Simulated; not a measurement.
# BeSe, a composed functional: a self-consistent calculation at fixed positions

Program: an electronic-structure code (development build), plane waves with its own PAW datasets. The cell is a known structure type with other elements put in, at an estimated volume. It was generated, and needn't be a real material.

## Input

Lengths are in Å, energies in eV and positions fractional. Keys for the starting density, mixing and convergence are left out.

```yaml
crystal:
  lattice:
    - [0.0, 2.565849, 2.565849]
    - [2.565849, 0.0, 2.565849]
    - [2.565849, 2.565849, 0.0]
  atoms:
    - { symbol: Be, position: [0.0, 0.0, 0.0] }
    - { symbol: Se, position: [0.25, 0.25, 0.25] }
kpoints:
  mp_grid: { grid: [4, 4, 4], shift: [0, 0, 0] }
magnetization:
  spin_polarized: false
scf:
  occupations: { method: fermi_dirac, width: 0.0297 }
hamiltonian:
  pseudopotentials: { kind: paw }
  xc:
    exchange: pbe
    correlation: pbe
    exx: { coeff: 0.152, omega: 0.206 }
basis:
  ecutwfc: 420
```

## Result

The hybrid ran on the mesh above. Its free energy and density were then corrected to a 6×6×6 mesh, by adding the change that a PBE run showed between the two meshes.

- Free energy: -5564.5155 eV per cell, -2782.2578 eV per atom (its zero depends on the PAW datasets)
- Valence electrons: 18
- k-points at the start of the run: 8
- Spin: not polarised

Electrons near each atom are the smooth valence density's integral over a sphere (radii in Å: Be 1.31, Se 1.40). The spheres may overlap, only waves up to 11 Å⁻¹ are summed, and the values aren't ionic charges.

| Atom | Electrons |
|---|---|
| Be 1 | 2.17 |
| Se 2 | 15.28 |

Long-wave Fourier components of the smooth valence density, as its integral over the cell times exp(-iG·r), in electrons:

| h k l | d, Å | Re | Im |
|---|---|---|---|
| 0 0 1 | 2.963 | 0.53 | -10.8 |
| 0 1 0 | 2.963 | 0.53 | -10.8 |
| 1 0 0 | 2.963 | 0.53 | -10.8 |
| 1 1 1 | 2.963 | 0.53 | 10.8 |
| 0 1 1 | 2.566 | -9.43 | 0.00 |
| 1 0 1 | 2.566 | -9.43 | 0.00 |
| 1 1 0 | 2.566 | -9.43 | 0.00 |
| 1 2 1 | 1.814 | 6.99 | 0.00 |
| 2 1 1 | 1.814 | 6.99 | 0.00 |
| 0 1 -1 | 1.814 | 6.99 | 0.00 |
| 1 0 -1 | 1.814 | 6.99 | 0.00 |
| 1 1 2 | 1.814 | 6.99 | 0.00 |
| 1 -1 0 | 1.814 | 6.99 | 0.00 |
| 0 1 2 | 1.547 | -0.11 | 5.78 |

This state isn't known to be the ground state.
